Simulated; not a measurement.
# Bi2Fe2O6, r2SCAN +U: a self-consistent calculation at fixed positions

Program: an electronic-structure code (development build), plane waves with its own PAW datasets. The cell is a slab in vacuum. It was generated, and needn't be a real material.

## Input

Lengths are in Å, energies in eV and positions fractional. Keys for the starting density, mixing and convergence are left out.

```yaml
crystal:
  lattice:
    - [5.883887, 0.0, 0.0]
    - [-2.848259, 5.01361, 0.0]
    - [0.0, 0.0, 14.93925]
  atoms:
    - { symbol: Bi, position: [0.854573, 0.11938, 0.121284] }
    - { symbol: Bi, position: [0.23984, 0.817107, 0.281692] }
    - { symbol: Fe, position: [0.505124, 0.406548, 0.187193] }
    - { symbol: Fe, position: [0.129941, 0.754665, 0.033203] }
    - { symbol: O, position: [0.571538, 0.725633, 0.292639] }
    - { symbol: O, position: [0.60827, 0.228052, 0.250556] }
    - { symbol: O, position: [0.760059, 0.612821, 0.107417] }
    - { symbol: O, position: [0.21533, 0.571037, 0.123425] }
    - { symbol: O, position: [0.245366, 0.095994, 0.086855] }
    - { symbol: O, position: [0.103537, 0.178696, 0.26951] }
kpoints:
  mp_grid: { grid: [4, 4, 1], shift: [0.5, 0.5, 0.0] }
magnetization:
  spin_polarized: true
scf:
  occupations: { method: cold, width: 0.1513 }
hamiltonian:
  pseudopotentials: { kind: paw }
  xc: r2scan
  hubbard:
    projectors: all-electron-ortho-atomic
    sites: [{ species: Fe, l: d, u_eff: 4.74 }]
basis:
  ecutwfc: 500
```

## Result

- Free energy: -37191.7738 eV per cell, -3719.1774 eV per atom (its zero depends on the PAW datasets)
- Energy extrapolated to zero smearing: -37191.7746 eV per cell
- Valence electrons: 98
- k-points at the start of the run: 8
- Spin: collinear
- Total spin moment of the cell: about 0.0 μB

Electrons near each atom are the smooth valence density's integral over a sphere (radii in Å: Bi 1.40, Fe 1.40, O 0.95). The spheres may overlap, only waves up to 11 Å⁻¹ are summed, and the values aren't ionic charges. The spin moments are the program's own, from other spheres that don't overlap.

| Atom | Electrons | Spin moment, μB |
|---|---|---|
| Bi 1 | 12.40 | 0.01 |
| Bi 2 | 12.43 | 0.01 |
| Fe 3 | 15.93 | 3.62 |
| Fe 4 | 15.35 | -3.23 |
| O 5 | 5.42 | -0.44 |
| O 6 | 5.69 | 0.10 |
| O 7 | 5.64 | 0.14 |
| O 8 | 5.58 | 0.00 |
| O 9 | 5.62 | 0.02 |
| O 10 | 5.39 | -0.45 |

Long-wave Fourier components of the smooth valence density, as its integral over the cell times exp(-iG·r), in electrons:

| h k l | d, Å | Re | Im |
|---|---|---|---|
| 0 0 1 | 14.939 | 40.6 | -70.7 |
| 0 0 2 | 7.470 | -20.7 | -36.9 |
| 1 0 0 | 5.116 | 0.17 | -14.7 |
| 1 -1 0 | 5.033 | -2.15 | -12.8 |
| 0 1 0 | 5.014 | -0.46 | 6.50 |
| 0 0 3 | 4.980 | -3.00 | -2.47 |
| 1 0 1 | 4.840 | 3.55 | 3.02 |
| 1 0 -1 | 4.840 | 17.7 | -14.2 |
| 1 -1 1 | 4.770 | -7.94 | -12.3 |
| 1 -1 -1 | 4.770 | 3.17 | -6.06 |
| 0 1 1 | 4.753 | -4.21 | 5.67 |
| 0 1 -1 | 4.753 | 0.23 | 2.29 |
| 1 0 2 | 4.221 | 24.3 | -6.36 |
| 1 0 -2 | 4.221 | 17.7 | 0.81 |

This state isn't known to be the ground state.
